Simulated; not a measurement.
# Rb2TeCl6, PBE: a self-consistent calculation at fixed positions

Program: an electronic-structure code (development build), plane waves with its own PAW datasets. The cell is disordered. It was generated, and needn't be a real material.

## Input

Lengths are in Å, energies in eV and positions fractional. Keys for the starting density, mixing and convergence are left out.

```yaml
crystal:
  lattice:
    - [6.200339, -0.439012, -0.859438]
    - [-0.524154, 7.711221, 0.637924]
    - [-1.156497, -0.268849, 5.941867]
  atoms:
    - { symbol: Rb, position: [0.813713, 0.091778, 0.287993] }
    - { symbol: Rb, position: [0.90241, 0.709401, 0.811493] }
    - { symbol: Te, position: [0.441471, 0.518336, 0.298665] }
    - { symbol: Cl, position: [0.949636, 0.278444, 0.820443] }
    - { symbol: Cl, position: [0.550915, 0.022667, 0.706369] }
    - { symbol: Cl, position: [0.516895, 0.344414, 0.790154] }
    - { symbol: Cl, position: [0.242804, 0.078982, 0.060884] }
    - { symbol: Cl, position: [0.999303, 0.527756, 0.354387] }
    - { symbol: Cl, position: [0.235044, 0.837833, 0.379655] }
kpoints:
  mp_grid: { grid: [3, 3, 3], shift: [0.5, 0.5, 0.5] }
magnetization:
  spin_polarized: false
scf:
  occupations: { method: fermi_dirac }
  lower_state_search: "off"
hamiltonian:
  pseudopotentials: { kind: paw }
  xc: pbe
basis:
  ecutwfc: 420
```

## Result

- Free energy: -19995.2460 eV per cell, -2221.6940 eV per atom (its zero depends on the PAW datasets)
- Energy extrapolated to zero smearing: -19995.0859 eV per cell
- Valence electrons: 76
- k-points at the start of the run: 14
- Spin: not polarised

Electrons near each atom are the smooth valence density's integral over a sphere (radii in Å: Rb 1.40, Te 1.40, Cl 1.28). The spheres may overlap, only waves up to 11 Å⁻¹ are summed, and the values aren't ionic charges.

| Atom | Electrons |
|---|---|
| Rb 1 | 7.45 |
| Rb 2 | 7.45 |
| Te 3 | 13.76 |
| Cl 4 | 6.06 |
| Cl 5 | 6.09 |
| Cl 6 | 6.03 |
| Cl 7 | 6.05 |
| Cl 8 | 6.09 |
| Cl 9 | 6.06 |

Long-wave Fourier components of the smooth valence density, as the integral over the cell of the density times exp(-iG·r), in electrons:

| h k l | d, Å | Re | Im |
|---|---|---|---|
| 0 1 0 | 7.670 | -5.61 | -4.11 |
| 1 0 0 | 5.888 | -3.30 | -1.76 |
| 0 0 1 | 5.741 | -3.03 | -7.28 |
| 1 -1 0 | 5.020 | 0.01 | -1.74 |
| 1 0 -1 | 4.971 | 15.3 | -2.77 |
| 0 1 1 | 4.601 | 9.72 | 0.44 |
| 0 1 -1 | 4.591 | -0.17 | -13.6 |
| 1 -1 -1 | 4.420 | -3.99 | 0.22 |
| 1 1 0 | 4.385 | 8.64 | 5.27 |
| 1 1 -1 | 3.961 | -4.60 | 13.0 |
| 0 2 0 | 3.835 | 11.6 | -6.83 |
| 1 0 1 | 3.583 | -6.10 | 3.74 |
| 1 -2 0 | 3.440 | -18.6 | -0.71 |
| 1 -1 1 | 3.355 | 14.6 | -10.2 |

This state isn't known to be the ground state.
